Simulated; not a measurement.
# Co6Si6Sr, PBE: a self-consistent calculation at fixed positions

Program: an electronic-structure code (development build), plane waves with its own PAW datasets. The cell is a known structure type with other elements put in, then strained and with its atoms displaced. It was generated, and needn't be a real material.

## Input

Lengths are in Å, energies in eV and positions fractional. Keys for the starting density, mixing and convergence are left out.

```yaml
crystal:
  lattice:
    - [5.181236, 0.008183, -0.000899]
    - [-2.583532, 4.492724, 0.001911]
    - [-0.001376, 0.002585, 7.943466]
  atoms:
    - { symbol: Co, position: [0.452279, 0.975718, 0.25023] }
    - { symbol: Co, position: [0.482654, 0.498897, 0.224553] }
    - { symbol: Co, position: [0.992129, 0.49201, 0.265988] }
    - { symbol: Co, position: [0.996953, 0.572478, 0.782694] }
    - { symbol: Co, position: [0.4771, 0.468751, 0.740198] }
    - { symbol: Co, position: [0.51416, 0.998815, 0.74596] }
    - { symbol: Si, position: [0.024773, 0.046913, 0.329259] }
    - { symbol: Si, position: [0.990353, 0.96861, 0.675243] }
    - { symbol: Si, position: [0.248069, 0.645235, 0.498282] }
    - { symbol: Si, position: [0.683653, 0.391582, 0.493267] }
    - { symbol: Sr, position: [0.008559, 0.995242, 0.000532] }
    - { symbol: Si, position: [0.34023, 0.639095, 0.00077] }
    - { symbol: Si, position: [0.71188, 0.386416, 0.026893] }
kpoints:
  mp_grid: { grid: [4, 4, 3], shift: [0.0, 0.0, 0.5] }
magnetization:
  spin_polarized: false
scf:
  occupations: { method: fermi_dirac }
  lower_state_search: "off"
hamiltonian:
  pseudopotentials: { kind: paw }
  xc: pbe
basis:
  ecutwfc: 420
```

## Result

- Free energy: -38117.4700 eV per cell, -2932.1131 eV per atom (its zero depends on the PAW datasets)
- Energy extrapolated to zero smearing: -38117.3236 eV per cell
- Valence electrons: 136
- k-points at the start of the run: 26
- Spin: not polarised

Electrons near each atom are the smooth valence density's integral over a sphere (radii in Å: Co 1.39, Si 1.40, Sr 1.40). The spheres may overlap, only waves up to 11 Å⁻¹ are summed, and the values aren't ionic charges.

| Atom | Electrons |
|---|---|
| Co 1 | 16.78 |
| Co 2 | 17.12 |
| Co 3 | 17.23 |
| Co 4 | 17.07 |
| Co 5 | 16.78 |
| Co 6 | 16.62 |
| Si 7 | 3.25 |
| Si 8 | 3.40 |
| Si 9 | 3.47 |
| Si 10 | 3.38 |
| Sr 11 | 8.48 |
| Si 12 | 3.68 |
| Si 13 | 3.67 |

Long-wave Fourier components of the smooth valence density, as its integral over the cell times exp(-iG·r), in electrons:

| h k l | d, Å | Re | Im |
|---|---|---|---|
| 0 0 1 | 7.944 | 8.47 | -0.82 |
| 0 1 0 | 4.497 | -22.9 | 5.76 |
| 1 0 0 | 4.496 | -19.8 | -6.24 |
| 1 -1 0 | 4.483 | -20.5 | -8.00 |
| 0 0 2 | 3.972 | -71.3 | 1.15 |
| 0 1 1 | 3.914 | -1.74 | 4.03 |
| 1 0 1 | 3.913 | -0.38 | -0.75 |
| 1 0 -1 | 3.913 | 8.65 | 0.66 |
| 0 1 -1 | 3.912 | 4.58 | -0.58 |
| 1 -1 -1 | 3.905 | 0.38 | -2.92 |
| 1 -1 1 | 3.903 | 10.8 | 1.27 |
| 0 1 2 | 2.978 | 20.3 | -5.41 |
| 1 0 2 | 2.977 | 26.7 | 18.5 |
| 1 0 -2 | 2.977 | 27.5 | -9.12 |

This state isn't known to be the ground state.
